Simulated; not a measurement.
# CePb3, PBE: a self-consistent calculation at fixed positions

Program: an electronic-structure code (development build), plane waves with its own PAW datasets. The cell is a known structure type with other elements put in, at an estimated volume. It was generated, and needn't be a real material.

## Input

Lengths are in Å, energies in eV and positions fractional. Keys for the starting density, mixing and convergence are left out.

```yaml
crystal:
  lattice:
    - [4.89137, 0.0, 0.0]
    - [0.0, 4.89137, 0.0]
    - [0.0, 0.0, 4.89137]
  atoms:
    - { symbol: Ce, position: [0.0, 0.0, 0.0] }
    - { symbol: Pb, position: [0.0, 0.5, 0.5] }
    - { symbol: Pb, position: [0.5, 0.0, 0.5] }
    - { symbol: Pb, position: [0.5, 0.5, 0.0] }
kpoints:
  mp_grid: { grid: [4, 4, 4], shift: [0.5, 0.5, 0.5] }
magnetization:
  spin_polarized: false
scf:
  occupations: { method: fermi_dirac }
  lower_state_search: "off"
hamiltonian:
  pseudopotentials: { kind: paw }
  xc: pbe
basis:
  ecutwfc: 420
```

## Result

- Free energy: -42296.3770 eV per cell, -10574.0942 eV per atom (its zero depends on the PAW datasets)
- Energy extrapolated to zero smearing: -42296.2469 eV per cell
- Valence electrons: 54
- k-points at the start of the run: 4
- Spin: not polarised

Electrons near each atom are the smooth valence density's integral over a sphere (radii in Å: Ce 1.40, Pb 1.40). The spheres may overlap, only waves up to 11 Å⁻¹ are summed, and the values aren't ionic charges.

| Atom | Electrons |
|---|---|
| Ce 1 | 9.32 |
| Pb 2 | 12.05 |
| Pb 3 | 12.05 |
| Pb 4 | 12.05 |

Long-wave Fourier components of the smooth valence density, as its integral over the cell times exp(-iG·r), in electrons:

| h k l | d, Å | Re | Im |
|---|---|---|---|
| 0 0 1 | 4.891 | -2.71 | 0.00 |
| 0 1 0 | 4.891 | -2.71 | 0.00 |
| 1 0 0 | 4.891 | -2.71 | 0.00 |
| 0 1 1 | 3.459 | -2.99 | 0.00 |
| 0 1 -1 | 3.459 | -2.99 | 0.00 |
| 1 0 1 | 3.459 | -2.99 | 0.00 |
| 1 0 -1 | 3.459 | -2.99 | 0.00 |
| 1 1 0 | 3.459 | -2.99 | 0.00 |
| 1 -1 0 | 3.459 | -2.99 | 0.00 |
| 1 1 1 | 2.824 | 25.0 | 0.00 |
| 1 1 -1 | 2.824 | 25.0 | 0.00 |
| 1 -1 1 | 2.824 | 25.0 | 0.00 |
| 1 -1 -1 | 2.824 | 25.0 | 0.00 |
| 0 0 2 | 2.446 | 20.5 | 0.00 |

This state isn't known to be the ground state.
